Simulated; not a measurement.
# O4I2Si2Ba2, LDA: a self-consistent calculation at fixed positions

Program: an electronic-structure code (development build), plane waves with its own PAW datasets. The cell is a known structure type with other elements put in, at an estimated volume. It was generated, and needn't be a real material.

## Input

Lengths are in Å, energies in eV and positions fractional. Keys for the starting density, mixing and convergence are left out.

```yaml
crystal:
  lattice:
    - [5.847308, 0.0, 0.0]
    - [2.923654, -6.777202, 0.0]
    - [0.0, 0.0, -5.626918]
  atoms:
    - { symbol: O, position: [0.251, 0.0, 0.0] }
    - { symbol: O, position: [0.749, 0.0, 0.5] }
    - { symbol: O, position: [0.749, 0.0, 0.0] }
    - { symbol: O, position: [0.251, 0.0, 0.5] }
    - { symbol: I, position: [0.748, 0.504, 0.75] }
    - { symbol: I, position: [0.252, 0.496, 0.25] }
    - { symbol: Si, position: [0.0689, 0.8622, 0.75] }
    - { symbol: Si, position: [0.9311, 0.1378, 0.25] }
    - { symbol: Ba, position: [0.3971, 0.2058, 0.75] }
    - { symbol: Ba, position: [0.6029, 0.7942, 0.25] }
kpoints:
  mp_grid: { grid: [4, 3, 3], shift: [0.5, 0.0, 0.5] }
magnetization:
  spin_polarized: false
scf:
  occupations: { method: fermi_dirac }
  lower_state_search: "off"
hamiltonian:
  pseudopotentials: { kind: paw }
  xc: lda
basis:
  ecutwfc: 420
```

## Result

- Free energy: -29712.7274 eV per cell, -2971.2727 eV per atom (its zero depends on the PAW datasets)
- Energy extrapolated to zero smearing: -29712.6164 eV per cell
- Valence electrons: 86
- k-points at the start of the run: 12
- Spin: not polarised

Electrons near each atom are the smooth valence density's integral over a sphere (radii in Å: O 0.95, I 1.40, Si 1.40, Ba 1.40). The spheres may overlap, only waves up to 11 Å⁻¹ are summed, and the values aren't ionic charges.

| Atom | Electrons |
|---|---|
| O 1 | 5.52 |
| O 2 | 5.52 |
| O 3 | 5.52 |
| O 4 | 5.52 |
| I 5 | 15.11 |
| I 6 | 15.11 |
| Si 7 | 2.68 |
| Si 8 | 2.68 |
| Ba 9 | 7.51 |
| Ba 10 | 7.51 |

Long-wave Fourier components of the smooth valence density, as its integral over the cell times exp(-iG·r), in electrons:

| h k l | d, Å | Re | Im |
|---|---|---|---|
| 0 1 0 | 6.777 | 0.77 | 0.00 |
| 1 0 0 | 5.369 | -7.00 | 0.00 |
| 1 1 0 | 5.369 | -7.00 | 0.00 |
| 0 1 1 | 4.329 | 7.51 | 0.00 |
| 0 1 -1 | 4.329 | -7.51 | 0.00 |
| 1 0 1 | 3.884 | -16.9 | 0.00 |
| 1 0 -1 | 3.884 | 16.9 | 0.00 |
| 1 1 1 | 3.884 | 16.9 | 0.00 |
| 1 1 -1 | 3.884 | -16.9 | 0.00 |
| 1 2 0 | 3.575 | 4.73 | 0.00 |
| 1 -1 0 | 3.575 | 4.73 | 0.00 |
| 0 2 0 | 3.389 | 33.7 | 0.00 |
| 1 2 1 | 3.018 | -28.7 | 0.00 |
| 1 2 -1 | 3.018 | 28.7 | 0.00 |

This state isn't known to be the ground state.
